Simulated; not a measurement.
# Ce12Al4, a composed functional: a self-consistent calculation at fixed positions

Program: an electronic-structure code (development build), plane waves with its own PAW datasets. The cell is strained, with displaced atoms. It was generated, and needn't be a real material.

## Input

Lengths are in Å, energies in eV and positions fractional. Keys for the starting density, mixing and convergence are left out.

```yaml
crystal:
  lattice:
    - [12.63545506, 0.01712676, 0.01470153]
    - [0.00733572, 5.41529728, -0.04768251]
    - [0.04562136, -0.06108835, 6.98881132]
  atoms:
    - { symbol: Ce, position: [0.64967549, 0.26037195, 0.50665588] }
    - { symbol: Ce, position: [0.34760712, 0.73248089, 0.51511848] }
    - { symbol: Ce, position: [0.19836362, 0.25416538, 0.0331108] }
    - { symbol: Ce, position: [0.81004924, 0.75240002, 0.95504058] }
    - { symbol: Ce, position: [0.43786814, 0.24084987, 0.77227067] }
    - { symbol: Ce, position: [0.55940414, 0.75167104, 0.19789709] }
    - { symbol: Al, position: [0.15383574, 0.24640645, 0.49787377] }
    - { symbol: Al, position: [0.83890503, 0.7451527, 0.50128565] }
    - { symbol: Ce, position: [0.93610921, 0.25392953, 0.22977813] }
    - { symbol: Ce, position: [0.06241984, 0.74202148, 0.79489698] }
    - { symbol: Al, position: [0.69278357, 0.25363665, 0.94798481] }
    - { symbol: Al, position: [0.30713691, 0.75893978, 0.050592] }
    - { symbol: Ce, position: [0.39916669, 0.24886549, 0.27390881] }
    - { symbol: Ce, position: [0.60351651, 0.76290304, 0.74792359] }
    - { symbol: Ce, position: [0.93185107, 0.23073386, 0.73682713] }
    - { symbol: Ce, position: [0.06120909, 0.73686962, 0.25191729] }
kpoints:
  mp_grid: { grid: [2, 4, 3], shift: [0.0, 0.5, 0.0] }
magnetization:
  spin_polarized: false
scf:
  occupations: { method: fermi_dirac, width: 0.0105 }
  lower_state_search: standard
hamiltonian:
  pseudopotentials: { kind: paw }
  xc: { exchange: r2scan, correlation: pbe }
basis:
  ecutwfc: 500
```

## Result

- Free energy: -81226.8931 eV per cell, -5076.6808 eV per atom (its zero depends on the PAW datasets)
- Energy extrapolated to zero smearing: -81226.8827 eV per cell
- Valence electrons: 156
- k-points at the start of the run: 12
- Spin: not polarised

Electrons near each atom are the smooth valence density's integral over a sphere (radii in Å: Ce 1.40, Al 1.40). The spheres may overlap, only waves up to 11 Å⁻¹ are summed, and the values aren't ionic charges.

| Atom | Electrons |
|---|---|
| Ce 1 | 9.36 |
| Ce 2 | 9.36 |
| Ce 3 | 9.40 |
| Ce 4 | 9.43 |
| Ce 5 | 9.39 |
| Ce 6 | 9.35 |
| Al 7 | 1.84 |
| Al 8 | 1.85 |
| Ce 9 | 9.37 |
| Ce 10 | 9.39 |
| Al 11 | 1.97 |
| Al 12 | 1.95 |
| Ce 13 | 9.48 |
| Ce 14 | 9.51 |
| Ce 15 | 9.39 |
| Ce 16 | 9.41 |

Long-wave Fourier components of the smooth valence density, as its integral over the cell times exp(-iG·r), in electrons:

| h k l | d, Å | Re | Im |
|---|---|---|---|
| 1 0 0 | 12.635 | -1.77 | 0.28 |
| 0 0 1 | 6.988 | 5.26 | 2.30 |
| 2 0 0 | 6.317 | 19.8 | 1.42 |
| 1 0 1 | 6.135 | 3.15 | -0.96 |
| 1 0 -1 | 6.095 | 23.1 | 1.43 |
| 0 1 0 | 5.415 | -0.53 | -0.03 |
| 1 1 0 | 4.982 | -5.70 | 2.10 |
| 1 -1 0 | 4.972 | 4.45 | 0.68 |
| 2 0 1 | 4.704 | -1.74 | -3.98 |
| 2 0 -1 | 4.668 | -5.58 | -1.15 |
| 0 1 -1 | 4.317 | 4.31 | 1.71 |
| 0 1 1 | 4.244 | -1.97 | 6.01 |
| 3 0 0 | 4.212 | 10.5 | 1.26 |
| 2 1 0 | 4.117 | 17.1 | 1.41 |

This state isn't known to be the ground state.
